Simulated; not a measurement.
# Cs2F6HK, a composed functional: a self-consistent calculation at fixed positions

Program: an electronic-structure code (development build), plane waves with its own PAW datasets. The cell is a known structure type with other elements put in, at an estimated volume, with no exact symmetry. It was generated, and needn't be a real material.

## Input

Lengths are in Å, energies in eV and positions fractional. Keys for the starting density, mixing and convergence are left out.

```yaml
crystal:
  lattice:
    - [-0.00249803, 4.50771637, 4.48326976]
    - [4.43627258, -0.00581982, 4.48659155]
    - [4.4065507, 4.48131628, 0.02390206]
  atoms:
    - { symbol: Cs, position: [0.248155, 0.245069, 0.254227] }
    - { symbol: Cs, position: [0.754896, 0.749934, 0.747576] }
    - { symbol: F, position: [0.776893, 0.217676, 0.218692] }
    - { symbol: F, position: [0.219351, 0.779422, 0.216523] }
    - { symbol: F, position: [0.224703, 0.769013, 0.785154] }
    - { symbol: F, position: [0.769569, 0.224077, 0.78646] }
    - { symbol: F, position: [0.214549, 0.220496, 0.783151] }
    - { symbol: F, position: [0.771376, 0.779789, 0.221357] }
    - { symbol: H, position: [0.997354, 0.005317, 0.996483] }
    - { symbol: K, position: [0.496444, 0.502622, 0.503461] }
kpoints:
  mp_grid: { grid: [4, 4, 4], shift: [0.5, 0.5, 0.0] }
magnetization:
  spin_polarized: false
scf:
  occupations: { method: fermi_dirac, width: 0.0137 }
  lower_state_search: "off"
hamiltonian:
  pseudopotentials: { kind: paw }
  xc: { exchange: { slater: 0.36, b88: 0.64 }, correlation: pbe }
basis:
  ecutwfc: 420
```

## Result

- Free energy: -17542.5386 eV per cell, -1754.2539 eV per atom (its zero depends on the PAW datasets)
- Energy extrapolated to zero smearing: -17542.5221 eV per cell
- Valence electrons: 70
- k-points at the start of the run: 32
- Spin: not polarised

Electrons near each atom are the smooth valence density's integral over a sphere (radii in Å: Cs 1.40, F 0.96, H 0.66, K 1.40). The spheres may overlap, only waves up to 11 Å⁻¹ are summed, and the values aren't ionic charges.

| Atom | Electrons |
|---|---|
| Cs 1 | 6.67 |
| Cs 2 | 6.67 |
| F 3 | 6.52 |
| F 4 | 6.52 |
| F 5 | 6.53 |
| F 6 | 6.53 |
| F 7 | 6.52 |
| F 8 | 6.52 |
| H 9 | 0.24 |
| K 10 | 7.95 |

Long-wave Fourier components of the smooth valence density, as its integral over the cell times exp(-iG·r), in electrons:

| h k l | d, Å | Re | Im |
|---|---|---|---|
| 0 1 0 | 5.170 | 0.53 | 0.16 |
| 1 0 0 | 5.164 | 0.33 | 0.01 |
| 1 1 1 | 5.160 | 0.93 | 0.30 |
| 0 0 1 | 5.124 | 1.42 | 0.08 |
| 1 0 1 | 4.497 | 10.2 | 0.05 |
| 1 1 0 | 4.473 | 10.2 | 0.22 |
| 0 1 1 | 4.423 | 10.2 | -1.16 |
| 2 1 1 | 3.179 | 2.59 | -1.09 |
| 1 -1 0 | 3.165 | 2.33 | 0.58 |
| 0 1 -1 | 3.164 | 2.72 | 0.63 |
| 1 2 1 | 3.155 | 2.54 | -1.03 |
| 1 1 2 | 3.142 | 2.93 | -0.23 |
| 1 0 -1 | 3.135 | 2.50 | 0.01 |
| 2 0 1 | 2.714 | -6.76 | -0.31 |

This state isn't known to be the ground state.
